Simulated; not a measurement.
# Ga3Se4, a composed functional: a self-consistent calculation at fixed positions

Program: an electronic-structure code (development build), plane waves with its own PAW datasets. The cell is a known structure type with other elements put in, then strained and with its atoms displaced. It was generated, and needn't be a real material.

## Input

Lengths are in Å, energies in eV and positions fractional. Keys for the starting density, mixing and convergence are left out.

```yaml
crystal:
  lattice:
    - [-0.068085, 5.981506, 0.15981]
    - [5.616778, -0.068085, -0.108666]
    - [2.876833, 2.805989, -5.413731]
  atoms:
    - { symbol: Ga, position: [0.744697, 0.22443, 0.523038] }
    - { symbol: Se, position: [0.338541, 0.3625, 0.761998] }
    - { symbol: Se, position: [0.638989, 0.136141, 0.26966] }
    - { symbol: Se, position: [0.864396, 0.844095, 0.740744] }
    - { symbol: Se, position: [0.168349, 0.621013, 0.2243] }
    - { symbol: Ga, position: [0.566044, 0.444777, 0.994502] }
    - { symbol: Ga, position: [0.978622, 0.045449, 0.034137] }
kpoints:
  mp_grid: { grid: [4, 4, 4], shift: [0.5, 0.5, 0.5] }
magnetization:
  spin_polarized: false
scf:
  occupations: { method: fermi_dirac }
  lower_state_search: "off"
hamiltonian:
  pseudopotentials: { kind: paw }
  xc: { exchange: { rpw86: 0.11, rpbe: 0.89 }, correlation: lyp }
basis:
  ecutwfc: 420
```

## Result

- Free energy: -33287.5633 eV per cell, -4755.3662 eV per atom (its zero depends on the PAW datasets)
- Energy extrapolated to zero smearing: -33287.5130 eV per cell
- Valence electrons: 103
- k-points at the start of the run: 32
- Spin: not polarised

Electrons near each atom are the smooth valence density's integral over a sphere (radii in Å: Ga 1.40, Se 1.40). The spheres may overlap, only waves up to 11 Å⁻¹ are summed, and the values aren't ionic charges.

| Atom | Electrons |
|---|---|
| Ga 1 | 12.14 |
| Se 2 | 15.08 |
| Se 3 | 15.48 |
| Se 4 | 15.13 |
| Se 5 | 14.91 |
| Ga 6 | 12.35 |
| Ga 7 | 12.16 |

Long-wave Fourier components of the smooth valence density, as its integral over the cell times exp(-iG·r), in electrons:

| h k l | d, Å | Re | Im |
|---|---|---|---|
| 0 0 1 | 5.431 | 11.9 | -0.16 |
| 1 0 0 | 5.357 | 0.25 | 14.3 |
| 1 0 1 | 5.119 | 0.51 | -8.66 |
| 0 1 1 | 5.064 | -6.43 | 2.69 |
| 0 1 0 | 4.912 | -0.31 | -17.4 |
| 1 -1 0 | 4.136 | 6.91 | 2.68 |
| 1 1 1 | 4.046 | 9.97 | -16.1 |
| 1 -1 -1 | 3.398 | 20.6 | -46.3 |
| 1 1 0 | 3.260 | 26.2 | 44.3 |
| 1 1 2 | 3.230 | 29.0 | -49.8 |
| 1 -1 1 | 3.192 | 28.3 | 38.4 |
| 1 0 -1 | 3.173 | 2.91 | -8.89 |
| 0 1 2 | 3.095 | 5.63 | -16.1 |
| 1 0 2 | 3.025 | 0.17 | 5.85 |

This state isn't known to be the ground state.
